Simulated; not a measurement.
# Ga3LaPd2, PBEsol: a self-consistent calculation at fixed positions

Program: an electronic-structure code (development build), plane waves with its own PAW datasets. The cell is strained, with displaced atoms. It was generated, and needn't be a real material.

## Input

Lengths are in Å, energies in eV and positions fractional. Keys for the starting density, mixing and convergence are left out.

```yaml
crystal:
  lattice:
    - [5.573632, 0.089044, -0.102152]
    - [-2.709701, 4.761039, -0.000836]
    - [-0.080234, -0.047082, 4.309928]
  atoms:
    - { symbol: Ga, position: [0.522415, 0.011522, 0.483753] }
    - { symbol: Ga, position: [0.506801, 0.50991, 0.512974] }
    - { symbol: Ga, position: [0.99109, 0.483549, 0.489533] }
    - { symbol: La, position: [0.049656, 0.022418, 0.009321] }
    - { symbol: Pd, position: [0.353278, 0.709221, 0.99482] }
    - { symbol: Pd, position: [0.670166, 0.352029, 0.976995] }
kpoints:
  mp_grid: { grid: [4, 4, 4], shift: [0.0, 0.5, 0.5] }
magnetization:
  spin_polarized: false
scf:
  occupations: { method: fermi_dirac, width: 0.0784 }
  lower_state_search: "off"
hamiltonian:
  pseudopotentials: { kind: paw }
  xc: pbesol
basis:
  ecutwfc: 420
```

## Result

- Free energy: -31208.5839 eV per cell, -5201.4306 eV per atom (its zero depends on the PAW datasets)
- Energy extrapolated to zero smearing: -31208.5684 eV per cell
- Valence electrons: 86
- k-points at the start of the run: 32
- Spin: not polarised

Electrons near each atom are the smooth valence density's integral over a sphere (radii in Å: Ga 1.40, La 1.40, Pd 1.40). The spheres may overlap, only waves up to 11 Å⁻¹ are summed, and the values aren't ionic charges.

| Atom | Electrons |
|---|---|
| Ga 1 | 12.15 |
| Ga 2 | 12.12 |
| Ga 3 | 12.07 |
| La 4 | 8.18 |
| Pd 5 | 17.35 |
| Pd 6 | 17.40 |

Long-wave Fourier components of the smooth valence density, as its integral over the cell times exp(-iG·r), in electrons:

| h k l | d, Å | Re | Im |
|---|---|---|---|
| 1 0 0 | 4.885 | -20.6 | 1.65 |
| 0 1 0 | 4.803 | -16.8 | 0.24 |
| 1 -1 0 | 4.753 | -19.6 | -1.56 |
| 0 0 1 | 4.307 | 3.30 | 1.26 |
| 1 0 -1 | 3.301 | 1.48 | -1.00 |
| 0 1 -1 | 3.240 | 2.59 | 5.15 |
| 1 -1 -1 | 3.225 | -0.28 | -4.57 |
| 0 1 1 | 3.174 | 4.13 | 0.08 |
| 1 0 1 | 3.164 | -1.00 | -4.45 |
| 1 -1 1 | 3.159 | 2.35 | -2.30 |
| 1 1 0 | 2.814 | 15.7 | -7.76 |
| 2 -1 0 | 2.784 | 15.9 | -2.25 |
| 1 -2 0 | 2.739 | 15.0 | 4.46 |
| 2 0 0 | 2.442 | 17.9 | -2.35 |

This state isn't known to be the ground state.
